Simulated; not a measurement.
# Au4Br4, r2SCAN: a self-consistent calculation at fixed positions

Program: an electronic-structure code (development build), plane waves with its own PAW datasets. The cell is strained, with displaced atoms. It was generated, and needn't be a real material.

## Input

Lengths are in Å, energies in eV and positions fractional. Keys for the starting density, mixing and convergence are left out.

```yaml
crystal:
  lattice:
    - [-3.57713, 3.49919, 4.742773]
    - [3.518828, -3.526403, 4.719454]
    - [3.586063, 3.535337, -4.763187]
  atoms:
    - { symbol: Au, position: [0.999902, 0.01699, 0.99455] }
    - { symbol: Au, position: [0.975289, 0.492468, 0.986874] }
    - { symbol: Au, position: [0.5041, 0.008569, 0.502441] }
    - { symbol: Au, position: [0.013642, 0.021404, 0.51681] }
    - { symbol: Br, position: [0.429301, 0.176002, 0.249707] }
    - { symbol: Br, position: [0.203182, 0.446681, 0.767067] }
    - { symbol: Br, position: [0.567318, 0.82498, 0.751606] }
    - { symbol: Br, position: [0.820921, 0.588498, 0.258157] }
kpoints:
  mp_grid: { grid: [3, 3, 4], shift: [0.5, 0.0, 0.0] }
magnetization:
  spin_polarized: false
scf:
  occupations: { method: cold, width: 0.044 }
  lower_state_search: "off"
hamiltonian:
  pseudopotentials: { kind: paw }
  xc: r2scan
total_charge: -2
basis:
  ecutwfc: 500
```

## Result

- Free energy: -63809.4452 eV per cell, -7976.1806 eV per atom (its zero depends on the PAW datasets)
- Energy extrapolated to zero smearing: -63809.4445 eV per cell
- Valence electrons: 106
- k-points at the start of the run: 19
- Spin: not polarised

Electrons near each atom are the smooth valence density's integral over a sphere (radii in Å: Au 1.40, Br 1.40). The spheres may overlap, only waves up to 11 Å⁻¹ are summed, and the values aren't ionic charges.

| Atom | Electrons |
|---|---|
| Au 1 | 17.92 |
| Au 2 | 17.90 |
| Au 3 | 17.93 |
| Au 4 | 17.91 |
| Br 5 | 6.32 |
| Br 6 | 6.25 |
| Br 7 | 6.26 |
| Br 8 | 6.29 |

Long-wave Fourier components of the smooth valence density, as its integral over the cell times exp(-iG·r), in electrons:

| h k l | d, Å | Re | Im |
|---|---|---|---|
| 1 0 -1 | 5.715 | 27.4 | 0.18 |
| 0 1 -1 | 5.661 | -28.3 | -0.46 |
| 0 1 0 | 5.648 | 27.6 | -4.56 |
| 1 0 0 | 5.630 | 26.7 | 1.17 |
| 0 0 1 | 5.005 | 0.40 | 3.79 |
| 1 -1 0 | 4.992 | 0.38 | 0.38 |
| 1 1 -1 | 4.731 | 0.38 | -4.05 |
| 1 -1 -1 | 3.552 | 14.8 | 0.16 |
| 1 -1 1 | 3.517 | -14.4 | 0.54 |
| 1 1 -2 | 3.460 | 10.6 | -2.31 |
| 2 0 -1 | 3.442 | -10.4 | 4.09 |
| 0 2 -1 | 3.426 | 10.9 | -0.49 |
| 1 1 0 | 3.416 | -10.5 | -4.93 |
| 1 0 -2 | 3.022 | 26.4 | 0.41 |

This state isn't known to be the ground state.
